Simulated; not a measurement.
# P4K4Rh2, a composed functional: a self-consistent calculation at fixed positions

Program: an electronic-structure code (development build), plane waves with its own PAW datasets. The cell is a known structure type with other elements put in, then strained and with its atoms displaced. It was generated, and needn't be a real material.

## Input

Lengths are in Å, energies in eV and positions fractional. Keys for the starting density, mixing and convergence are left out.

```yaml
crystal:
  lattice:
    - [6.300479, -0.173313, -0.029736]
    - [3.339752, -6.800321, -0.044919]
    - [0.027607, -0.025515, -5.649969]
  atoms:
    - { symbol: P, position: [0.279873, 0.783095, 0.749915] }
    - { symbol: P, position: [0.718019, 0.235201, 0.244372] }
    - { symbol: P, position: [0.030114, 0.232667, 0.261594] }
    - { symbol: P, position: [0.944505, 0.781502, 0.739379] }
    - { symbol: K, position: [0.421479, 0.163877, 0.769385] }
    - { symbol: K, position: [0.565236, 0.838776, 0.234341] }
    - { symbol: Rh, position: [0.003825, 0.009364, 0.005457] }
    - { symbol: Rh, position: [0.02382, 0.000132, 0.518026] }
    - { symbol: K, position: [0.69922, 0.573466, 0.729236] }
    - { symbol: K, position: [0.278553, 0.431315, 0.235692] }
kpoints:
  mp_grid: { grid: [3, 3, 3], shift: [0.5, 0.0, 0.5] }
magnetization:
  spin_polarized: false
scf:
  occupations: { method: fermi_dirac }
  lower_state_search: "off"
hamiltonian:
  pseudopotentials: { kind: paw }
  xc: { exchange: b88, correlation: lyp }
basis:
  ecutwfc: 420
```

## Result

- Free energy: -22047.0144 eV per cell, -2204.7014 eV per atom (its zero depends on the PAW datasets)
- Energy extrapolated to zero smearing: -22046.9425 eV per cell
- Valence electrons: 90
- k-points at the start of the run: 14
- Spin: not polarised

Electrons near each atom are the smooth valence density's integral over a sphere (radii in Å: P 1.39, K 1.40, Rh 1.40). The spheres may overlap, only waves up to 11 Å⁻¹ are summed, and the values aren't ionic charges.

| Atom | Electrons |
|---|---|
| P 1 | 5.36 |
| P 2 | 5.22 |
| P 3 | 5.27 |
| P 4 | 4.93 |
| K 5 | 7.86 |
| K 6 | 7.86 |
| Rh 7 | 16.59 |
| Rh 8 | 16.73 |
| K 9 | 8.11 |
| K 10 | 8.07 |

Long-wave Fourier components of the smooth valence density, as its integral over the cell times exp(-iG·r), in electrons:

| h k l | d, Å | Re | Im |
|---|---|---|---|
| 0 1 0 | 6.706 | 27.5 | -0.89 |
| 1 1 0 | 5.823 | 20.8 | -4.45 |
| 0 0 1 | 5.650 | 1.00 | 1.16 |
| 1 0 0 | 5.579 | 18.6 | -2.77 |
| 0 1 1 | 4.339 | -6.08 | 0.09 |
| 0 1 -1 | 4.302 | 7.97 | -3.32 |
| 1 1 1 | 4.080 | 1.14 | 3.47 |
| 1 1 -1 | 4.030 | -2.84 | 1.18 |
| 1 0 1 | 3.979 | -3.62 | 0.59 |
| 1 0 -1 | 3.961 | 1.13 | -0.09 |
| 1 2 0 | 3.744 | 29.3 | -3.65 |
| 1 -1 0 | 3.552 | 27.3 | -0.88 |
| 0 2 0 | 3.353 | 16.6 | -0.62 |
| 2 1 0 | 3.146 | 38.2 | -2.53 |

This state isn't known to be the ground state.
